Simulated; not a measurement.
# K2NiO2, PBE with spin-orbit coupling: a self-consistent calculation at fixed positions

Program: an electronic-structure code (development build), plane waves with its own PAW datasets. The cell matches entry 1530497 of the Crystallography Open Database, at 0.998 times its volume per atom.

## Input

Lengths are in Å, energies in eV and positions fractional. Keys for the starting density, mixing and convergence are left out.

```yaml
crystal:
  lattice:
    - [0.0, 3.950405, 0.0]
    - [3.950405, 0.0, 0.0]
    - [1.975203, 1.975203, -6.415311]
  atoms:
    - { symbol: K, position: [0.6574, 0.6574, 0.6852] }
    - { symbol: K, position: [0.3426, 0.3426, 0.3148] }
    - { symbol: Ni, position: [0.0, 0.0, 0.0], spin: -0.18, spin_axis: [0.28229, 0.28229, -0.91686] }
    - { symbol: O, position: [0.8686, 0.8686, 0.2628] }
    - { symbol: O, position: [0.1314, 0.1314, 0.7372] }
kpoints:
  mp_grid: { grid: [5, 5, 3], shift: [0.5, 0.5, 0.5] }
magnetization:
  noncollinear: true
  spin_orbit: true
scf:
  occupations: { method: fermi_dirac }
hamiltonian:
  pseudopotentials: { kind: paw_fr }
  xc: pbe
basis:
  ecutwfc: 420
```

## Result

- Free energy: -10051.4047 eV per cell, -2010.2809 eV per atom (its zero depends on the PAW datasets)
- Valence electrons: 48
- Spin: spinor wavefunctions
- Total spin moment of the cell: about (-1.4, -1.4, 0.0) μB

Electrons near each atom are the smooth valence density's integral over a sphere (radii in Å: K 1.40, Ni 1.38, O 0.95). The spheres may overlap, only waves up to 11 Å⁻¹ are summed, and the values aren't ionic charges. The spin moments are the program's own, under a smooth weight round each atom that overlaps its neighbours', so an atom can show some of a neighbour's spin and they needn't add up to the total.

| Atom | Electrons | Spin moment (x, y, z), μB |
|---|---|---|
| K 1 | 7.86 | 0.00, 0.00, 0.00 |
| K 2 | 7.86 | 0.00, 0.00, 0.00 |
| Ni 3 | 18.68 | -0.90, -0.90, -0.01 |
| O 4 | 5.64 | -0.35, -0.35, 0.00 |
| O 5 | 5.64 | -0.35, -0.35, 0.00 |

Long-wave Fourier components of the smooth valence density, as its integral over the cell times exp(-iG·r), in electrons:

| h k l | d, Å | Re | Im |
|---|---|---|---|
| 0 0 1 | 6.415 | 9.77 | 0.00 |
| 0 1 1 | 3.776 | 15.1 | 0.00 |
| 1 0 1 | 3.776 | 15.1 | 0.00 |
| 0 1 0 | 3.776 | 15.1 | 0.00 |
| 1 0 0 | 3.776 | 15.1 | 0.00 |
| 0 0 2 | 3.208 | -2.81 | 0.00 |
| 0 1 2 | 2.902 | 16.0 | 0.00 |
| 1 0 2 | 2.902 | 16.0 | 0.00 |
| 0 1 -1 | 2.902 | 16.0 | 0.00 |
| 1 0 -1 | 2.902 | 16.0 | 0.00 |
| 1 -1 0 | 2.793 | 30.9 | 0.00 |
| 1 1 1 | 2.793 | 30.9 | 0.00 |
| 1 1 2 | 2.561 | 8.20 | 0.00 |
| 1 -1 1 | 2.561 | 8.20 | 0.00 |

This state isn't known to be the ground state.
